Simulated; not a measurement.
# Mg3TbBe, r2SCAN: a self-consistent calculation at fixed positions

Program: an electronic-structure code (development build), plane waves with its own PAW datasets. The cell is a crystal's, with a point defect. It was generated, and needn't be a real material.

## Input

Lengths are in Å, energies in eV and positions fractional. Keys for the starting density, mixing and convergence are left out.

```yaml
crystal:
  lattice:
    - [0.054127, 4.010559, 3.698175]
    - [3.677111, 0.08129, 3.671012]
    - [3.727692, 4.033977, 0.030709]
  atoms:
    - { symbol: Mg, position: [0.514965, 0.530756, 0.488142] }
    - { symbol: Tb, position: [0.963186, 0.983671, 0.005867], spin: 6.0 }
    - { symbol: Mg, position: [0.267809, 0.260879, 0.271612] }
    - { symbol: Mg, position: [0.769366, 0.745952, 0.749892] }
    - { symbol: Be, position: [0.554819, 0.441575, 0.138866] }
kpoints:
  mp_grid: { grid: [4, 4, 4], shift: [0.0, 0.0, 0.5] }
magnetization:
  spin_polarized: true
scf:
  occupations: { method: gaussian, width: 0.0432 }
hamiltonian:
  pseudopotentials: { kind: paw }
  xc: r2scan
basis:
  ecutwfc: 500
```

## Result

- Free energy: -15824.9254 eV per cell, -3164.9851 eV per atom (its zero depends on the PAW datasets)
- Energy extrapolated to zero smearing: -15824.9241 eV per cell
- Valence electrons: 51
- k-points at the start of the run: 32
- Spin: collinear
- Total spin moment of the cell: about 6.8 μB

Electrons near each atom are the smooth valence density's integral over a sphere (radii in Å: Mg 1.40, Tb 1.40, Be 1.31). The spheres may overlap, only waves up to 11 Å⁻¹ are summed, and the values aren't ionic charges. The spin moments are the program's own, from other spheres that don't overlap.

| Atom | Electrons | Spin moment, μB |
|---|---|---|
| Mg 1 | 8.98 | 0.00 |
| Tb 2 | 16.79 | 6.04 |
| Mg 3 | 9.20 | 0.00 |
| Mg 4 | 9.07 | 0.01 |
| Be 5 | 2.41 | 0.04 |

Long-wave Fourier components of the smooth valence density, as its integral over the cell times exp(-iG·r), in electrons:

| h k l | d, Å | Re | Im |
|---|---|---|---|
| 1 1 1 | 4.411 | 8.50 | 4.67 |
| 0 0 1 | 4.365 | 5.98 | -2.10 |
| 1 0 0 | 4.331 | 4.71 | 4.55 |
| 0 1 0 | 4.291 | 4.29 | 2.58 |
| 1 0 1 | 3.980 | 5.45 | 6.58 |
| 0 1 1 | 3.674 | 4.56 | 1.77 |
| 1 1 0 | 3.669 | 5.64 | 4.31 |
| 1 1 2 | 2.737 | 29.8 | -2.30 |
| 2 1 1 | 2.718 | 28.1 | -0.54 |
| 0 1 -1 | 2.678 | 30.0 | -0.11 |
| 1 -1 0 | 2.664 | 30.3 | 0.35 |
| 1 2 1 | 2.597 | 27.7 | -1.45 |
| 1 0 -1 | 2.595 | 29.1 | 0.73 |
| 2 1 2 | 2.392 | 0.29 | 6.91 |

This state isn't known to be the ground state. An open f shell has many self-consistent states, and a run often ends in a higher one.
